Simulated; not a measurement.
# CrH2, r2SCAN: a self-consistent calculation at fixed positions

Program: an electronic-structure code (development build), plane waves with its own PAW datasets. The cell is a known structure type with other elements put in, at an estimated volume. It was generated, and needn't be a real material.

## Input

Lengths are in Å, energies in eV and positions fractional. Keys for the starting density, mixing and convergence are left out.

```yaml
crystal:
  lattice:
    - [-1.696303, 1.696303, 2.081075]
    - [1.696303, -1.696303, 2.081075]
    - [1.696303, 1.696303, -2.081075]
  atoms:
    - { symbol: Cr, position: [0.0, 0.0, 0.0] }
    - { symbol: H, position: [0.75, 0.25, 0.5] }
    - { symbol: H, position: [0.25, 0.75, 0.5] }
kpoints:
  mp_grid: { grid: [7, 7, 7], shift: [0.0, 0.0, 0.0] }
magnetization:
  spin_polarized: false
scf:
  occupations: { method: cold, width: 0.0314 }
  lower_state_search: "off"
hamiltonian:
  pseudopotentials: { kind: paw }
  xc: r2scan
basis:
  ecutwfc: 500
```

## Result

- Free energy: -3412.8849 eV per cell, -1137.6283 eV per atom (its zero depends on the PAW datasets)
- Energy extrapolated to zero smearing: -3412.8851 eV per cell
- Valence electrons: 16
- k-points at the start of the run: 40
- Spin: not polarised

Electrons near each atom are the smooth valence density's integral over a sphere (radii in Å: Cr 1.40, H 0.66). The spheres may overlap, only waves up to 11 Å⁻¹ are summed, and the values aren't ionic charges.

| Atom | Electrons |
|---|---|
| Cr 1 | 13.10 |
| H 2 | 0.66 |
| H 3 | 0.66 |

Long-wave Fourier components of the smooth valence density, as the integral over the cell of the density times exp(-iG·r), in electrons:

| h k l | d, Å | Re | Im |
|---|---|---|---|
| 0 1 -1 | 2.630 | 8.44 | 0.00 |
| 1 0 0 | 2.630 | 8.44 | 0.00 |
| 0 1 0 | 2.630 | 8.44 | 0.00 |
| 1 0 -1 | 2.630 | 8.44 | 0.00 |
| 0 0 1 | 2.399 | 6.79 | 0.00 |
| 1 -1 0 | 2.399 | 6.79 | 0.00 |
| 1 1 -1 | 2.081 | 5.98 | 0.00 |
| 1 -1 1 | 1.696 | 6.04 | 0.00 |
| 1 -1 -1 | 1.696 | 6.04 | 0.00 |
| 1 1 0 | 1.572 | 5.41 | 0.00 |
| 1 1 -2 | 1.572 | 5.41 | 0.00 |
| 2 0 -1 | 1.572 | 5.41 | 0.00 |
| 0 2 -1 | 1.572 | 5.41 | 0.00 |
| 1 0 -2 | 1.425 | 4.16 | 0.00 |

This state isn't known to be the ground state. Spin polarisation was switched off, and a magnetic state may lie much lower.
